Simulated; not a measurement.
# Hf2Se4Cs4, BLYP: a self-consistent calculation at fixed positions

Program: an electronic-structure code (development build), plane waves with its own PAW datasets. The cell is a known structure type with other elements put in, then strained and with its atoms displaced. It was generated, and needn't be a real material.

## Input

Lengths are in Å, energies in eV and positions fractional. Keys for the starting density, mixing and convergence are left out.

```yaml
crystal:
  lattice:
    - [-0.003958, 0.005079, 6.67324]
    - [7.572746, -0.009109, -0.004494]
    - [3.779757, 7.107462, -3.333425]
  atoms:
    - { symbol: Hf, position: [0.249918, 0.001809, 0.001391] }
    - { symbol: Hf, position: [0.754416, 0.99786, 0.006844] }
    - { symbol: Se, position: [0.904778, 0.27457, 0.814718] }
    - { symbol: Se, position: [0.096991, 0.725787, 0.199916] }
    - { symbol: Se, position: [0.599278, 0.086356, 0.198387] }
    - { symbol: Se, position: [0.409386, 0.918314, 0.818279] }
    - { symbol: Cs, position: [0.133541, 0.203137, 0.291938] }
    - { symbol: Cs, position: [0.85235, 0.812248, 0.708447] }
    - { symbol: Cs, position: [0.34094, 0.49266, 0.703909] }
    - { symbol: Cs, position: [0.644844, 0.511998, 0.303327] }
kpoints:
  mp_grid: { grid: [3, 3, 3], shift: [0.0, 0.0, 0.0] }
magnetization:
  spin_polarized: false
scf:
  occupations: { method: fermi_dirac }
  lower_state_search: "off"
hamiltonian:
  pseudopotentials: { kind: paw }
  xc: blyp
basis:
  ecutwfc: 420
```

## Result

- Free energy: -76177.4793 eV per cell, -7617.7479 eV per atom (its zero depends on the PAW datasets)
- Energy extrapolated to zero smearing: -76177.3951 eV per cell
- Valence electrons: 152
- k-points at the start of the run: 14
- Spin: not polarised

Electrons near each atom are the smooth valence density's integral over a sphere (radii in Å: Hf 1.40, Se 1.40, Cs 1.40). The spheres may overlap, only waves up to 11 Å⁻¹ are summed, and the values aren't ionic charges.

| Atom | Electrons |
|---|---|
| Hf 1 | 24.27 |
| Hf 2 | 24.29 |
| Se 3 | 15.26 |
| Se 4 | 15.25 |
| Se 5 | 15.22 |
| Se 6 | 15.29 |
| Cs 7 | 6.72 |
| Cs 8 | 6.72 |
| Cs 9 | 6.71 |
| Cs 10 | 6.71 |

Long-wave Fourier components of the smooth valence density, as its integral over the cell times exp(-iG·r), in electrons:

| h k l | d, Å | Re | Im |
|---|---|---|---|
| 0 0 1 | 7.114 | 61.2 | -2.20 |
| 0 1 0 | 6.692 | 59.2 | -0.35 |
| 0 1 1 | 6.678 | 59.8 | -1.60 |
| 1 0 0 | 6.045 | 1.29 | 0.54 |
| 1 0 -1 | 6.038 | -0.51 | 0.17 |
| 1 -1 -1 | 5.010 | 0.38 | -0.06 |
| 1 1 0 | 5.004 | 0.34 | 0.62 |
| 1 -1 0 | 4.101 | -27.6 | 1.59 |
| 1 1 -1 | 4.094 | -28.9 | -0.67 |
| 1 1 1 | 4.092 | 28.1 | -3.08 |
| 1 -1 -2 | 4.091 | 27.6 | 2.30 |
| 0 1 -1 | 4.024 | 45.8 | 0.38 |
| 0 1 2 | 4.015 | 44.4 | -1.42 |
| 1 0 1 | 3.869 | 1.06 | -0.34 |

This state isn't known to be the ground state.
